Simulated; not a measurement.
# Cu2V4O8, PBE +U: a self-consistent calculation at fixed positions

Program: an electronic-structure code (development build), plane waves with its own PAW datasets. The cell is a known structure type with other elements put in, at an estimated volume. It was generated, and needn't be a real material.

## Input

Lengths are in Å, energies in eV and positions fractional. Keys for the starting density, mixing and convergence are left out.

```yaml
crystal:
  lattice:
    - [0.0, 4.12882002, 4.12882002]
    - [4.12882002, 0.0, 4.12882002]
    - [4.12882002, 4.12882002, 0.0]
  atoms:
    - { symbol: Cu, position: [0.0, 0.0, 0.0], spin: 1.0 }
    - { symbol: Cu, position: [0.25, 0.25, 0.25], spin: 1.0 }
    - { symbol: V, position: [0.625, 0.625, 0.625], spin: 2.0 }
    - { symbol: V, position: [0.125, 0.625, 0.625], spin: -2.0 }
    - { symbol: V, position: [0.625, 0.625, 0.125], spin: -2.0 }
    - { symbol: V, position: [0.625, 0.125, 0.625], spin: -2.0 }
    - { symbol: O, position: [0.376, 0.376, 0.376], spin: 0.0 }
    - { symbol: O, position: [0.378, 0.874, 0.874], spin: 0.0 }
    - { symbol: O, position: [0.376, 0.376, 0.872], spin: 0.0 }
    - { symbol: O, position: [0.874, 0.378, 0.874], spin: 0.0 }
    - { symbol: O, position: [0.872, 0.376, 0.376], spin: 0.0 }
    - { symbol: O, position: [0.874, 0.874, 0.874], spin: 0.0 }
    - { symbol: O, position: [0.376, 0.872, 0.376], spin: 0.0 }
    - { symbol: O, position: [0.874, 0.874, 0.378], spin: 0.0 }
kpoints:
  mp_grid: { grid: [4, 4, 4], shift: [0.0, 0.0, 0.0] }
magnetization:
  spin_polarized: true
scf:
  occupations: { method: fermi_dirac }
hamiltonian:
  pseudopotentials: { kind: paw }
  xc: pbe
  hubbard:
    projectors: all-electron-ortho-atomic
    sites: [{ species: V, l: d, u_eff: 6.58 }]
basis:
  ecutwfc: 420
```

## Result

- Free energy: -29425.8568 eV per cell, -2101.8469 eV per atom (its zero depends on the PAW datasets)
- Energy extrapolated to zero smearing: -29425.7323 eV per cell
- Valence electrons: 138
- k-points at the start of the run: 36 (the crystal's symmetry wasn't imposed)
- Spin: collinear
- Total spin moment of the cell: about -2.1 μB

Electrons near each atom are the smooth valence density's integral over a sphere (radii in Å: Cu 1.40, V 1.40, O 0.95). The spheres may overlap, only waves up to 11 Å⁻¹ are summed, and the values aren't ionic charges. The spin moments are the program's own, from other spheres that don't overlap.

| Atom | Electrons | Spin moment, μB |
|---|---|---|
| Cu 1 | 20.13 | 0.58 |
| Cu 2 | 20.13 | 0.58 |
| V 3 | 12.56 | 1.59 |
| V 4 | 12.57 | -1.60 |
| V 5 | 12.57 | -1.60 |
| V 6 | 12.56 | -1.60 |
| O 7 | 5.80 | 0.11 |
| O 8 | 5.81 | 0.07 |
| O 9 | 5.81 | 0.08 |
| O 10 | 5.81 | 0.08 |
| O 11 | 5.81 | 0.07 |
| O 12 | 5.80 | 0.11 |
| O 13 | 5.81 | 0.08 |
| O 14 | 5.81 | 0.08 |

Long-wave Fourier components of the smooth valence density, as its integral over the cell times exp(-iG·r), in electrons:

| h k l | d, Å | Re | Im |
|---|---|---|---|
| 0 0 1 | 4.768 | 1.66 | -1.66 |
| 0 1 0 | 4.768 | 1.71 | -1.71 |
| 1 0 0 | 4.768 | 1.69 | -1.69 |
| 1 1 1 | 4.768 | 1.72 | 1.72 |
| 0 1 1 | 4.129 | 0.00 | -0.06 |
| 1 0 1 | 4.129 | 0.00 | -0.07 |
| 1 1 0 | 4.129 | 0.00 | -0.03 |
| 0 1 -1 | 2.920 | 28.6 | 0.00 |
| 1 0 -1 | 2.920 | 28.5 | 0.00 |
| 1 1 2 | 2.920 | 28.6 | 0.00 |
| 1 2 1 | 2.920 | 28.6 | 0.00 |
| 1 -1 0 | 2.920 | 28.6 | 0.00 |
| 2 1 1 | 2.920 | 28.7 | 0.00 |
| 0 1 2 | 2.490 | 23.2 | 23.2 |

This state isn't known to be the ground state.
